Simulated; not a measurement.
# LaCs2F6Ga, a composed functional: a self-consistent calculation at fixed positions

Program: an electronic-structure code (development build), plane waves with its own PAW datasets. The cell is a known structure type with other elements put in, at an estimated volume. It was generated, and needn't be a real material.

## Input

Lengths are in Å, energies in eV and positions fractional. Keys for the starting density, mixing and convergence are left out.

```yaml
crystal:
  lattice:
    - [3.223482, 5.583232, 0.0]
    - [-3.223482, 5.583232, 0.0]
    - [0.0, 0.0, 5.247122]
  atoms:
    - { symbol: La, position: [0.0, 0.0, 0.5] }
    - { symbol: Cs, position: [0.3333, 0.3333, 0.2699] }
    - { symbol: Cs, position: [0.6666, 0.6667, 0.7301] }
    - { symbol: F, position: [0.1388, 0.1392, 0.7618] }
    - { symbol: F, position: [0.722, 0.1388, 0.7618] }
    - { symbol: F, position: [0.1392, 0.722, 0.7618] }
    - { symbol: F, position: [0.278, 0.8608, 0.2382] }
    - { symbol: F, position: [0.8608, 0.8612, 0.2382] }
    - { symbol: F, position: [0.8612, 0.278, 0.2382] }
    - { symbol: Ga, position: [0.0, 0.0, 0.0] }
kpoints:
  mp_grid: { grid: [3, 3, 4], shift: [0.0, 0.0, 0.0] }
magnetization:
  spin_polarized: false
scf:
  occupations: { method: methfessel_paxton, width: 0.1434 }
  lower_state_search: "off"
hamiltonian:
  pseudopotentials: { kind: paw }
  xc: { exchange: { rpw86: 0.73, slater: 0.27 }, correlation: pbe }
basis:
  ecutwfc: 420
```

## Result

- Free energy: -26145.8185 eV per cell, -2614.5818 eV per atom (its zero depends on the PAW datasets)
- Energy extrapolated to zero smearing: -26145.8185 eV per cell
- Valence electrons: 84
- k-points at the start of the run: 14
- Spin: not polarised

Electrons near each atom are the smooth valence density's integral over a sphere (radii in Å: La 1.40, Cs 1.40, F 0.96, Ga 1.40). The spheres may overlap, only waves up to 11 Å⁻¹ are summed, and the values aren't ionic charges.

| Atom | Electrons |
|---|---|
| La 1 | 9.24 |
| Cs 2 | 6.68 |
| Cs 3 | 6.68 |
| F 4 | 6.79 |
| F 5 | 6.79 |
| F 6 | 6.79 |
| F 7 | 6.79 |
| F 8 | 6.79 |
| F 9 | 6.79 |
| Ga 10 | 13.12 |

Long-wave Fourier components of the smooth valence density, as its integral over the cell times exp(-iG·r), in electrons:

| h k l | d, Å | Re | Im |
|---|---|---|---|
| 0 1 0 | 5.583 | 27.7 | 0.00 |
| 1 1 0 | 5.583 | 27.7 | 0.00 |
| 1 0 0 | 5.583 | 27.7 | 0.00 |
| 0 0 1 | 5.247 | 5.09 | 0.00 |
| 0 1 1 | 3.824 | 5.05 | 0.00 |
| 0 1 -1 | 3.824 | 6.78 | 0.00 |
| 1 0 1 | 3.824 | 5.05 | 0.00 |
| 1 0 -1 | 3.824 | 6.78 | 0.00 |
| 1 1 1 | 3.824 | 6.78 | 0.00 |
| 1 1 -1 | 3.824 | 5.05 | 0.00 |
| 1 2 0 | 3.224 | 12.6 | 0.06 |
| 1 -1 0 | 3.224 | 12.6 | 0.06 |
| 2 1 0 | 3.224 | 12.6 | -0.05 |
| 0 2 0 | 2.792 | -3.69 | 0.00 |

This state isn't known to be the ground state.
